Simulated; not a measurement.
# Rb3PCu4Te4, PBE +U: a self-consistent calculation at fixed positions

Program: an electronic-structure code (development build), plane waves with its own PAW datasets. The cell is a crystal's, with a point defect. It was generated, and needn't be a real material.

## Input

Lengths are in Å, energies in eV and positions fractional. Keys for the starting density, mixing and convergence are left out.

```yaml
crystal:
  lattice:
    - [6.372922, -0.014436, 0.038455]
    - [-0.00977, 4.304942, 0.009049]
    - [0.079543, 0.027658, 13.318364]
  atoms:
    - { symbol: Rb, position: [0.339243, 0.311805, 0.638801] }
    - { symbol: P, position: [0.156567, 0.82919, 0.161288] }
    - { symbol: Rb, position: [0.909009, 0.25517, 0.847806] }
    - { symbol: Rb, position: [0.614517, 0.795723, 0.360908] }
    - { symbol: Cu, position: [0.902627, 0.265228, 0.527795] }
    - { symbol: Cu, position: [0.614472, 0.735258, 0.014997] }
    - { symbol: Cu, position: [0.404311, 0.276104, 0.948863] }
    - { symbol: Cu, position: [0.064094, 0.805166, 0.46053] }
    - { symbol: Te, position: [0.170527, 0.233839, 0.360906] }
    - { symbol: Te, position: [0.275497, 0.773474, 0.87204] }
    - { symbol: Te, position: [0.681189, 0.331322, 0.121168] }
    - { symbol: Te, position: [0.793164, 0.728652, 0.62982] }
kpoints:
  mp_grid: { grid: [3, 4, 2], shift: [0.0, 0.0, 0.0] }
magnetization:
  spin_polarized: false
scf:
  occupations: { method: fermi_dirac }
  lower_state_search: "off"
hamiltonian:
  pseudopotentials: { kind: paw }
  xc: pbe
  hubbard:
    projectors: all-electron-ortho-atomic
    sites: [{ species: Cu, l: d, u_eff: 6.04 }]
total_charge: 2
basis:
  ecutwfc: 420
```

## Result

- Free energy: -64990.1924 eV per cell, -5415.8494 eV per atom (its zero depends on the PAW datasets)
- Energy extrapolated to zero smearing: -64990.0968 eV per cell
- Valence electrons: 170
- k-points at the start of the run: 14
- Spin: not polarised

Electrons near each atom are the smooth valence density's integral over a sphere (radii in Å: Rb 1.40, P 1.39, Cu 1.40, Te 1.40). The spheres may overlap, only waves up to 11 Å⁻¹ are summed, and the values aren't ionic charges.

| Atom | Electrons |
|---|---|
| Rb 1 | 7.45 |
| P 2 | 3.57 |
| Rb 3 | 7.48 |
| Rb 4 | 7.46 |
| Cu 5 | 18.48 |
| Cu 6 | 18.49 |
| Cu 7 | 18.46 |
| Cu 8 | 18.55 |
| Te 9 | 14.00 |
| Te 10 | 14.10 |
| Te 11 | 13.94 |
| Te 12 | 14.04 |

Eigenvalues of the Hubbard occupation matrices (for one spin):

- Cu 5 3d: 0.97 0.99 0.99 1.00 1.00
- Cu 6 3d: 0.96 0.99 0.99 0.99 1.00
- Cu 7 3d: 0.96 0.99 0.99 1.00 1.00
- Cu 8 3d: 0.97 0.99 0.99 0.99 1.00

Long-wave Fourier components of the smooth valence density, as its integral over the cell times exp(-iG·r), in electrons:

| h k l | d, Å | Re | Im |
|---|---|---|---|
| 0 0 1 | 13.318 | -2.30 | 5.64 |
| 0 0 2 | 6.659 | 54.3 | 12.9 |
| 1 0 0 | 6.372 | 4.22 | 4.30 |
| 1 0 1 | 5.775 | -56.0 | -2.07 |
| 1 0 -1 | 5.722 | -61.1 | -1.06 |
| 1 0 2 | 4.632 | 46.5 | 13.4 |
| 1 0 -2 | 4.577 | -45.2 | 4.51 |
| 0 0 3 | 4.439 | 3.40 | 8.18 |
| 0 1 0 | 4.305 | -4.06 | -2.43 |
| 0 1 1 | 4.101 | -14.4 | -3.33 |
| 0 1 -1 | 4.091 | -4.87 | 3.38 |
| 1 0 3 | 3.663 | -33.1 | -6.28 |
| 0 1 2 | 3.622 | -2.76 | 15.8 |
| 1 0 -3 | 3.622 | -48.0 | 8.93 |

This state isn't known to be the ground state.
